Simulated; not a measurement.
# Yb2Pt4, PBE +U: a self-consistent calculation at fixed positions

Program: an electronic-structure code (development build), plane waves with its own PAW datasets. The cell matches entry 1523876 of the Crystallography Open Database, at 1.018 times its volume per atom.

## Input

Lengths are in Å, energies in eV and positions fractional. Keys for the starting density, mixing and convergence are left out.

```yaml
crystal:
  lattice:
    - [0.0, 3.79497322, 3.79497322]
    - [3.79497322, 0.0, 3.79497322]
    - [3.79497322, 3.79497322, 0.0]
  atoms:
    - { symbol: Yb, position: [0.0, 0.0, 0.0], spin: 1.0 }
    - { symbol: Yb, position: [0.25, 0.25, 0.25], spin: 1.0 }
    - { symbol: Pt, position: [0.625, 0.625, 0.625] }
    - { symbol: Pt, position: [0.125, 0.625, 0.625] }
    - { symbol: Pt, position: [0.625, 0.625, 0.125] }
    - { symbol: Pt, position: [0.625, 0.125, 0.625] }
kpoints:
  mp_grid: { grid: [4, 4, 4], shift: [0.0, 0.0, 0.0] }
magnetization:
  spin_polarized: true
scf:
  occupations: { method: fermi_dirac, width: 0.0171 }
hamiltonian:
  pseudopotentials: { kind: paw }
  xc: pbe
  hubbard:
    projectors: all-electron-ortho-atomic
    sites: [{ species: Yb, l: f, u_eff: 2.37 }]
basis:
  ecutwfc: 420
```

## Result

- Free energy: -77687.4852 eV per cell, -12947.9142 eV per atom (its zero depends on the PAW datasets)
- Energy extrapolated to zero smearing: -77687.4823 eV per cell
- Valence electrons: 120
- k-points at the start of the run: 8
- Spin: collinear, with every site's spin moment under 0.01 μB

Electrons near each atom are the smooth valence density's integral over a sphere (radii in Å: Yb 1.40, Pt 1.40). The spheres may overlap, only waves up to 11 Å⁻¹ are summed, and the values aren't ionic charges.

| Atom | Electrons |
|---|---|
| Yb 1 | 22.16 |
| Yb 2 | 22.16 |
| Pt 3 | 17.16 |
| Pt 4 | 17.16 |
| Pt 5 | 17.16 |
| Pt 6 | 17.16 |

Long-wave Fourier components of the smooth valence density, as its integral over the cell times exp(-iG·r), in electrons:

| h k l | d, Å | Re | Im |
|---|---|---|---|
| 0 1 0 | 4.382 | -0.26 | 0.26 |
| 1 0 0 | 4.382 | -0.26 | 0.26 |
| 0 0 1 | 4.382 | -0.26 | 0.26 |
| 1 1 1 | 4.382 | -0.26 | -0.26 |
| 1 -1 0 | 2.683 | 30.6 | 0.00 |
| 0 1 -1 | 2.683 | 30.6 | 0.00 |
| 1 0 -1 | 2.683 | 30.6 | 0.00 |
| 1 2 1 | 2.683 | 30.6 | 0.00 |
| 2 1 1 | 2.683 | 30.6 | 0.00 |
| 1 1 2 | 2.683 | 30.6 | 0.00 |
| 0 2 1 | 2.288 | 24.8 | 24.8 |
| 1 -1 1 | 2.288 | 24.8 | -24.8 |
| 1 -1 -1 | 2.288 | 24.8 | 24.8 |
| 2 0 1 | 2.288 | 24.8 | 24.8 |

This state isn't known to be the ground state.
